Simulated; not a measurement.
# Al4Pd4, LDA with spin-orbit coupling: a self-consistent calculation at fixed positions

Program: an electronic-structure code (development build), plane waves with its own PAW datasets. The cell is a known structure type with other elements put in, at an estimated volume. It was generated, and needn't be a real material.

## Input

Lengths are in Å, energies in eV and positions fractional. Keys for the starting density, mixing and convergence are left out.

```yaml
crystal:
  lattice:
    - [6.220754, 0.0, 0.0]
    - [0.0, 3.235476, 0.0]
    - [-0.336787, 0.0, 6.139201]
  atoms:
    - { symbol: Al, position: [0.318, 0.25, 0.9211] }
    - { symbol: Al, position: [0.682, 0.75, 0.0789] }
    - { symbol: Pd, position: [0.4737, 0.25, 0.3092] }
    - { symbol: Pd, position: [0.5263, 0.75, 0.6908] }
    - { symbol: Pd, position: [0.0076, 0.25, 0.1871] }
    - { symbol: Pd, position: [0.9924, 0.75, 0.8129] }
    - { symbol: Al, position: [0.8215, 0.25, 0.5492] }
    - { symbol: Al, position: [0.1785, 0.75, 0.4508] }
kpoints:
  mp_grid: { grid: [3, 6, 3], shift: [0.0, 0.5, 0.5] }
magnetization:
  noncollinear: true
  spin_orbit: true
scf:
  occupations: { method: fermi_dirac, width: 0.0768 }
hamiltonian:
  pseudopotentials: { kind: paw_fr }
  xc: lda
basis:
  ecutwfc: 420
```

## Result

- Free energy: -29443.6320 eV per cell, -3680.4540 eV per atom (its zero depends on the PAW datasets)
- Energy extrapolated to zero smearing: -29443.6010 eV per cell
- Valence electrons: 84
- k-points at the start of the run: 15
- Spin: spinor wavefunctions, with every site's spin moment under 0.01 μB

Electrons near each atom are the smooth valence density's integral over a sphere (radii in Å: Al 1.40, Pd 1.40). The spheres may overlap, only waves up to 11 Å⁻¹ are summed, and the values aren't ionic charges.

| Atom | Electrons |
|---|---|
| Al 1 | 2.28 |
| Al 2 | 2.28 |
| Pd 3 | 17.52 |
| Pd 4 | 17.52 |
| Pd 5 | 17.54 |
| Pd 6 | 17.54 |
| Al 7 | 2.37 |
| Al 8 | 2.37 |

Long-wave Fourier components of the smooth valence density, as the integral over the cell of the density times exp(-iG·r), in electrons:

| h k l | d, Å | Re | Im |
|---|---|---|---|
| 1 0 0 | 6.211 | 0.49 | 0.00 |
| 0 0 1 | 6.139 | 0.40 | 0.00 |
| 1 0 -1 | 4.491 | 24.9 | 0.00 |
| 1 0 1 | 4.252 | 14.0 | 0.00 |
| 2 0 0 | 3.106 | 45.0 | 0.00 |
| 0 0 2 | 3.070 | -32.7 | 0.00 |
| 1 1 0 | 2.869 | -4.72 | 0.00 |
| 1 -1 0 | 2.869 | 4.72 | 0.00 |
| 0 1 1 | 2.862 | -40.9 | 0.00 |
| 0 1 -1 | 2.862 | 40.9 | 0.00 |
| 2 0 -1 | 2.834 | -3.42 | 0.00 |
| 1 0 -2 | 2.814 | -1.99 | 0.00 |
| 2 0 1 | 2.712 | 5.01 | 0.00 |
| 1 0 2 | 2.694 | 2.81 | 0.00 |

This state isn't known to be the ground state.
